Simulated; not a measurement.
# Y2F4Pd2, PBE: a self-consistent calculation at fixed positions

Program: an electronic-structure code (development build), plane waves with its own PAW datasets. The cell is a known structure type with other elements put in, then strained and with its atoms displaced. It was generated, and needn't be a real material.

## Input

Lengths are in Å, energies in eV and positions fractional. Keys for the starting density, mixing and convergence are left out.

```yaml
crystal:
  lattice:
    - [1.758111, 3.087938, 0.005273]
    - [-1.806864, 3.116085, 0.003246]
    - [0.006533, 0.015849, 11.57775]
  atoms:
    - { symbol: "Y", position: [0.947482, 0.012463, 0.995143] }
    - { symbol: "Y", position: [0.051925, 0.001421, 0.490515] }
    - { symbol: F, position: [0.370328, 0.336282, 0.096088] }
    - { symbol: F, position: [0.706623, 0.682946, 0.586076] }
    - { symbol: F, position: [0.407875, 0.292064, 0.407408] }
    - { symbol: F, position: [0.674178, 0.666322, 0.934509] }
    - { symbol: Pd, position: [0.287166, 0.318151, 0.247171] }
    - { symbol: Pd, position: [0.661872, 0.64937, 0.746576] }
kpoints:
  mp_grid: { grid: [6, 6, 2], shift: [0.5, 0.5, 0.0] }
magnetization:
  spin_polarized: false
scf:
  occupations: { method: fermi_dirac }
  lower_state_search: "off"
hamiltonian:
  pseudopotentials: { kind: paw }
  xc: pbe
basis:
  ecutwfc: 420
```

## Result

- Free energy: -24876.9038 eV per cell, -3109.6130 eV per atom (its zero depends on the PAW datasets)
- Energy extrapolated to zero smearing: -24876.8139 eV per cell
- Valence electrons: 86
- k-points at the start of the run: 36
- Spin: not polarised

Electrons near each atom are the smooth valence density's integral over a sphere (radii in Å: Y 1.40, F 0.96, Pd 1.40). The spheres may overlap, only waves up to 11 Å⁻¹ are summed, and the values aren't ionic charges.

| Atom | Electrons |
|---|---|
| Y 1 | 9.14 |
| Y 2 | 9.01 |
| F 3 | 6.90 |
| F 4 | 6.82 |
| F 5 | 6.84 |
| F 6 | 6.82 |
| Pd 7 | 17.85 |
| Pd 8 | 17.36 |

Long-wave Fourier components of the smooth valence density, as its integral over the cell times exp(-iG·r), in electrons:

| h k l | d, Å | Re | Im |
|---|---|---|---|
| 0 0 1 | 11.578 | 0.27 | -1.66 |
| 0 0 2 | 5.789 | -2.66 | -0.71 |
| 0 0 3 | 3.859 | 2.06 | -0.65 |
| 0 1 0 | 3.112 | -10.4 | -1.95 |
| 1 1 0 | 3.102 | -13.8 | -1.81 |
| 1 0 0 | 3.070 | -11.0 | 1.78 |
| 0 1 1 | 3.006 | -31.4 | -2.27 |
| 0 1 -1 | 3.005 | 28.1 | 1.87 |
| 1 1 1 | 2.998 | 28.2 | 5.35 |
| 1 1 -1 | 2.994 | -25.8 | -0.86 |
| 1 0 1 | 2.969 | -29.7 | 1.36 |
| 1 0 -1 | 2.966 | 29.2 | 2.80 |
| 0 0 4 | 2.894 | 22.2 | 4.88 |
| 0 1 2 | 2.741 | 17.4 | 4.87 |

This state isn't known to be the ground state.
